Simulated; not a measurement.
# Pb2Bi2Br2O4, a composed functional: a self-consistent calculation at fixed positions

Program: an electronic-structure code (development build), plane waves with its own PAW datasets. The cell is a known structure type with other elements put in, then strained and with its atoms displaced. It was generated, and needn't be a real material.

## Input

Lengths are in Å, energies in eV and positions fractional. Keys for the starting density, mixing and convergence are left out.

```yaml
crystal:
  lattice:
    - [-5.474759, -0.057802, -0.052727]
    - [-0.057268, -5.409973, 0.108722]
    - [2.795593, -0.092253, 6.148675]
  atoms:
    - { symbol: Pb, position: [0.395861, 0.773048, 0.771995] }
    - { symbol: Pb, position: [0.638314, 0.239807, 0.251271] }
    - { symbol: Bi, position: [0.107825, 0.758492, 0.171765] }
    - { symbol: Bi, position: [0.932134, 0.253858, 0.814445] }
    - { symbol: Br, position: [0.746784, 0.771518, 0.508818] }
    - { symbol: Br, position: [0.26646, 0.266243, 0.531148] }
    - { symbol: O, position: [0.724016, 0.026212, 0.956694] }
    - { symbol: O, position: [0.297415, 0.45753, 0.037878] }
    - { symbol: O, position: [0.273263, 0.031427, 0.013832] }
    - { symbol: O, position: [0.715658, 0.530074, 0.96297] }
kpoints:
  mp_grid: { grid: [3, 2, 2], shift: [0, 0, 0] }
magnetization:
  spin_polarized: false
scf:
  occupations: { method: fermi_dirac }
hamiltonian:
  pseudopotentials: { kind: paw }
  xc: { preset: r2scan0, exx: 0.251 }
basis:
  ecutwfc: 500
```

## Result

The hybrid ran on the mesh above. Its free energy and density were then corrected to a 4×4×3 mesh, by adding the change that an r2SCAN run showed between the two meshes.

- Free energy: -56510.2059 eV per cell, -5651.0206 eV per atom (its zero depends on the PAW datasets)
- Valence electrons: 96
- k-points at the start of the run: 8
- Spin: not polarised

Electrons near each atom are the smooth valence density's integral over a sphere (radii in Å: Pb 1.40, Bi 1.40, Br 1.40, O 0.95). The spheres may overlap, only waves up to 11 Å⁻¹ are summed, and the values aren't ionic charges.

| Atom | Electrons |
|---|---|
| Pb 1 | 12.07 |
| Pb 2 | 11.99 |
| Bi 3 | 12.59 |
| Bi 4 | 12.78 |
| Br 5 | 6.20 |
| Br 6 | 6.20 |
| O 7 | 5.73 |
| O 8 | 5.73 |
| O 9 | 5.77 |
| O 10 | 5.70 |

Long-wave Fourier components of the smooth valence density, as its integral over the cell times exp(-iG·r), in electrons:

| h k l | d, Å | Re | Im |
|---|---|---|---|
| 0 0 1 | 6.118 | 23.0 | 2.87 |
| 0 1 0 | 5.406 | 2.88 | -2.61 |
| 1 0 -1 | 5.033 | 2.91 | -2.60 |
| 1 0 0 | 4.960 | -1.39 | -0.60 |
| 0 1 1 | 4.134 | -0.28 | 0.85 |
| 0 1 -1 | 3.973 | 0.90 | -1.06 |
| 1 1 0 | 3.722 | 11.8 | -1.75 |
| 1 1 -1 | 3.690 | -17.3 | 2.73 |
| 1 -1 -1 | 3.677 | 16.2 | -2.95 |
| 1 -1 0 | 3.591 | -12.0 | 1.68 |
| 1 0 -2 | 3.302 | 12.7 | 0.64 |
| 1 0 1 | 3.240 | 1.68 | -1.96 |
| 0 0 2 | 3.059 | -2.52 | 1.37 |
| 1 -1 -2 | 2.842 | 33.2 | 0.08 |

This state isn't known to be the ground state.
